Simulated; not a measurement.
# Ge12O24, r2SCAN +U: a self-consistent calculation at fixed positions

Program: an electronic-structure code (development build), plane waves with its own PAW datasets. The cell is a crystal's, with a point defect. It was generated, and needn't be a real material.

## Input

Lengths are in Å, energies in eV and positions fractional. Keys for the starting density, mixing and convergence are left out.

```yaml
crystal:
  lattice:
    - [4.42889227, 4.42889227, 0.0]
    - [-4.42889227, 4.42889227, 0.0]
    - [0.0, 0.0, 8.76920669]
  atoms:
    - { symbol: Ge, position: [0.0, 0.011438096, 0.009726272] }
    - { symbol: Ge, position: [0.0, 0.0, 0.333333333] }
    - { symbol: Ge, position: [0.0, 0.011438096, 0.656940394] }
    - { symbol: Ge, position: [0.5, 0.5, 0.0] }
    - { symbol: Ge, position: [0.5, 0.5, 0.333333333] }
    - { symbol: Ge, position: [0.5, 0.5, 0.666666667] }
    - { symbol: Ge, position: [0.5, 0.0, 0.166666667] }
    - { symbol: Ge, position: [0.5, 0.0, 0.5] }
    - { symbol: Ge, position: [0.5, 0.0, 0.833333333] }
    - { symbol: Ge, position: [0.0, 0.5, 0.166666667] }
    - { symbol: Ge, position: [0.0, 0.5, 0.5] }
    - { symbol: Ge, position: [0.0, 0.482216139, 0.833333333] }
    - { symbol: O, position: [0.304, 0.0, 0.0] }
    - { symbol: O, position: [0.304, 0.0, 0.333333333] }
    - { symbol: O, position: [0.304, 0.0, 0.666666667] }
    - { symbol: O, position: [0.804, 0.5, 0.0] }
    - { symbol: O, position: [0.804, 0.5, 0.333333333] }
    - { symbol: O, position: [0.804, 0.5, 0.666666667] }
    - { symbol: O, position: [0.696, 0.0, 0.0] }
    - { symbol: O, position: [0.696, 0.0, 0.333333333] }
    - { symbol: O, position: [0.696, 0.0, 0.666666667] }
    - { symbol: O, position: [0.196, 0.5, 0.0] }
    - { symbol: O, position: [0.196, 0.5, 0.333333333] }
    - { symbol: O, position: [0.196, 0.5, 0.666666667] }
    - { symbol: O, position: [0.5, 0.696, 0.166666667] }
    - { symbol: O, position: [0.5, 0.696, 0.5] }
    - { symbol: O, position: [0.5, 0.696, 0.833333333] }
    - { symbol: O, position: [0.0, 0.196, 0.166666667] }
    - { symbol: O, position: [0.0, 0.196, 0.5] }
    - { symbol: O, position: [0.0, 0.196, 0.833333333] }
    - { symbol: O, position: [0.5, 0.304, 0.166666667] }
    - { symbol: O, position: [0.5, 0.304, 0.5] }
    - { symbol: O, position: [0.5, 0.304, 0.833333333] }
    - { symbol: O, position: [0.0, 0.804, 0.166666667] }
    - { symbol: O, position: [0.0, 0.804, 0.5] }
    - { symbol: O, position: [0.0, 0.804, 0.833333333], spin: 1.0 }
kpoints:
  mp_grid: { grid: [3, 3, 2], shift: [0.5, 0.5, 0.5] }
magnetization:
  spin_polarized: true
scf:
  occupations: { method: fermi_dirac, width: 0.0438 }
hamiltonian:
  pseudopotentials: { kind: paw }
  xc: r2scan
  hubbard:
    projectors: all-electron-ortho-atomic
    sites: [{ species: O, l: p, u_eff: 8.26 }]
basis:
  ecutwfc: 500
total_charge: 1
```

## Result

- Free energy: -65220.7339 eV per cell, -1811.6871 eV per atom (its zero depends on the PAW datasets)
- Energy extrapolated to zero smearing: -65220.7339 eV per cell
- Valence electrons: 311
- k-points at the start of the run: 4
- Spin: collinear

Electrons near each atom are the smooth valence density's integral over a sphere (radii in Å: Ge 1.40, O 0.95). The spheres may overlap, only waves up to 11 Å⁻¹ are summed, and the values aren't ionic charges. The spin moments are the program's own, from other spheres that don't overlap.

| Atom | Electrons | Spin moment, μB |
|---|---|---|
| Ge 1 | 14.15 | 0.00 |
| Ge 2 | 14.06 | 0.00 |
| Ge 3 | 14.15 | 0.00 |
| Ge 4 | 14.06 | 0.00 |
| Ge 5 | 14.05 | 0.00 |
| Ge 6 | 14.06 | 0.00 |
| Ge 7 | 14.05 | 0.00 |
| Ge 8 | 14.05 | 0.00 |
| Ge 9 | 14.06 | 0.00 |
| Ge 10 | 14.05 | 0.00 |
| Ge 11 | 14.05 | 0.00 |
| Ge 12 | 14.15 | 0.00 |
| O 13 | 5.92 | 0.01 |
| O 14 | 5.92 | 0.00 |
| O 15 | 5.92 | 0.01 |
| O 16 | 5.92 | 0.00 |
| O 17 | 5.92 | 0.00 |
| O 18 | 5.92 | 0.00 |
| O 19 | 5.92 | 0.01 |
| O 20 | 5.92 | 0.00 |
| O 21 | 5.92 | 0.01 |
| O 22 | 5.92 | 0.00 |
| O 23 | 5.92 | 0.00 |
| O 24 | 5.92 | 0.00 |
| O 25 | 5.92 | 0.00 |
| O 26 | 5.92 | 0.00 |
| O 27 | 5.92 | 0.00 |
| O 28 | 5.97 | 0.00 |
| O 29 | 5.97 | 0.00 |
| O 30 | 5.95 | 0.00 |
| O 31 | 5.92 | 0.00 |
| O 32 | 5.92 | 0.00 |
| O 33 | 5.92 | 0.00 |
| O 34 | 5.92 | 0.00 |
| O 35 | 5.92 | 0.00 |
| O 36 | 5.56 | 0.85 |

Long-wave Fourier components of the smooth valence density, as its integral over the cell times exp(-iG·r), in electrons:

| h k l | d, Å | Re | Im |
|---|---|---|---|
| 0 0 1 | 8.769 | -0.81 | -1.41 |
| 0 1 0 | 6.263 | -0.12 | -3.29 |
| 1 0 0 | 6.263 | -0.32 | 0.00 |
| 0 1 1 | 5.097 | 1.35 | -2.30 |
| 0 1 -1 | 5.097 | -2.67 | -0.02 |
| 1 0 1 | 5.097 | -0.76 | -1.31 |
| 1 0 -1 | 5.097 | -0.76 | 1.31 |
| 1 1 0 | 4.429 | -0.08 | -3.03 |
| 1 -1 0 | 4.429 | -0.08 | 3.03 |
| 0 0 2 | 4.385 | 1.28 | -2.22 |
| 1 1 1 | 3.953 | 1.24 | -2.11 |
| 1 1 -1 | 3.953 | -2.45 | -0.02 |
| 1 -1 1 | 3.953 | -2.45 | 0.02 |
| 1 -1 -1 | 3.953 | 1.24 | 2.11 |

This state isn't known to be the ground state.
